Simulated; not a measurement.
# B8N9, PBE: a self-consistent calculation at fixed positions

Program: an electronic-structure code (development build), plane waves with its own PAW datasets. The cell is a slab in vacuum. It was generated, and needn't be a real material.

## Input

Lengths are in Å, energies in eV and positions fractional. Keys for the starting density, mixing and convergence are left out.

```yaml
crystal:
  lattice:
    - [7.47219478, 0.0, 0.0]
    - [-3.73609739, 6.4711105, 0.0]
    - [0.0, 0.0, 12.0]
  atoms:
    - { symbol: B, position: [0.0, 0.333333333, 0.5] }
    - { symbol: B, position: [0.0, 0.666666667, 0.5] }
    - { symbol: B, position: [0.333333333, 0.0, 0.5] }
    - { symbol: B, position: [0.333333333, 0.333333333, 0.5] }
    - { symbol: B, position: [0.333333333, 0.666666667, 0.5] }
    - { symbol: B, position: [0.666666667, 0.0, 0.5] }
    - { symbol: B, position: [0.666666667, 0.333333333, 0.5] }
    - { symbol: B, position: [0.666666667, 0.666666667, 0.5] }
    - { symbol: "N", position: [0.118906659, 0.237813318, 0.5], spin: 0.3333 }
    - { symbol: "N", position: [0.111111111, 0.555555556, 0.5] }
    - { symbol: "N", position: [0.118906659, 0.881093341, 0.5], spin: 0.3333 }
    - { symbol: "N", position: [0.444444444, 0.222222222, 0.5] }
    - { symbol: "N", position: [0.444444444, 0.555555556, 0.5] }
    - { symbol: "N", position: [0.444444444, 0.888888889, 0.5] }
    - { symbol: "N", position: [0.777777778, 0.222222222, 0.5] }
    - { symbol: "N", position: [0.777777778, 0.555555556, 0.5] }
    - { symbol: "N", position: [0.762186682, 0.881093341, 0.5], spin: 0.3333 }
kpoints:
  mp_grid: { grid: [3, 3, 1], shift: [0.0, 0.0, 0.0] }
magnetization:
  spin_polarized: true
scf:
  occupations: { method: fermi_dirac, width: 0.0625 }
hamiltonian:
  pseudopotentials: { kind: paw }
  xc: pbe
basis:
  ecutwfc: 420
total_charge: -2
```

## Result

- Free energy: -4717.7552 eV per cell, -277.5150 eV per atom (its zero depends on the PAW datasets)
- Energy extrapolated to zero smearing: -4717.7317 eV per cell
- Valence electrons: 71
- k-points at the start of the run: 3
- Spin: collinear
- Total spin moment of the cell: about 1.1 μB

Electrons near each atom are the smooth valence density's integral over a sphere (radii in Å: B 1.15, N 1.02). The spheres may overlap, only waves up to 11 Å⁻¹ are summed, and the values aren't ionic charges. The spin moments are the program's own, from other spheres that don't overlap.

| Atom | Electrons | Spin moment, μB |
|---|---|---|
| B 1 | 4.74 | 0.00 |
| B 2 | 4.74 | 0.00 |
| B 3 | 4.74 | 0.00 |
| B 4 | 4.74 | 0.00 |
| B 5 | 4.61 | 0.00 |
| B 6 | 4.74 | 0.00 |
| B 7 | 4.62 | 0.00 |
| B 8 | 4.74 | 0.00 |
| N 9 | 5.25 | 0.27 |
| N 10 | 5.56 | 0.04 |
| N 11 | 5.25 | 0.27 |
| N 12 | 5.56 | 0.01 |
| N 13 | 5.56 | 0.04 |
| N 14 | 5.56 | 0.04 |
| N 15 | 5.56 | 0.01 |
| N 16 | 5.56 | 0.01 |
| N 17 | 5.25 | 0.27 |

Long-wave Fourier components of the smooth valence density, as its integral over the cell times exp(-iG·r), in electrons:

| h k l | d, Å | Re | Im |
|---|---|---|---|
| 0 0 1 | 12.000 | -67.2 | 0.00 |
| 0 1 0 | 6.471 | -2.98 | 0.32 |
| 1 0 0 | 6.471 | -2.98 | -0.32 |
| 1 -1 0 | 6.471 | -2.98 | 0.32 |
| 0 0 2 | 6.000 | 61.0 | 0.00 |
| 0 1 1 | 5.696 | 2.87 | -0.30 |
| 0 1 -1 | 5.696 | 2.87 | -0.30 |
| 1 0 1 | 5.696 | 2.87 | 0.30 |
| 1 0 -1 | 5.696 | 2.87 | 0.30 |
| 1 -1 1 | 5.696 | 2.87 | -0.30 |
| 1 -1 -1 | 5.696 | 2.87 | -0.30 |
| 0 1 2 | 4.400 | -2.61 | 0.27 |
| 0 1 -2 | 4.400 | -2.61 | 0.27 |
| 1 0 2 | 4.400 | -2.61 | -0.27 |

This state isn't known to be the ground state.
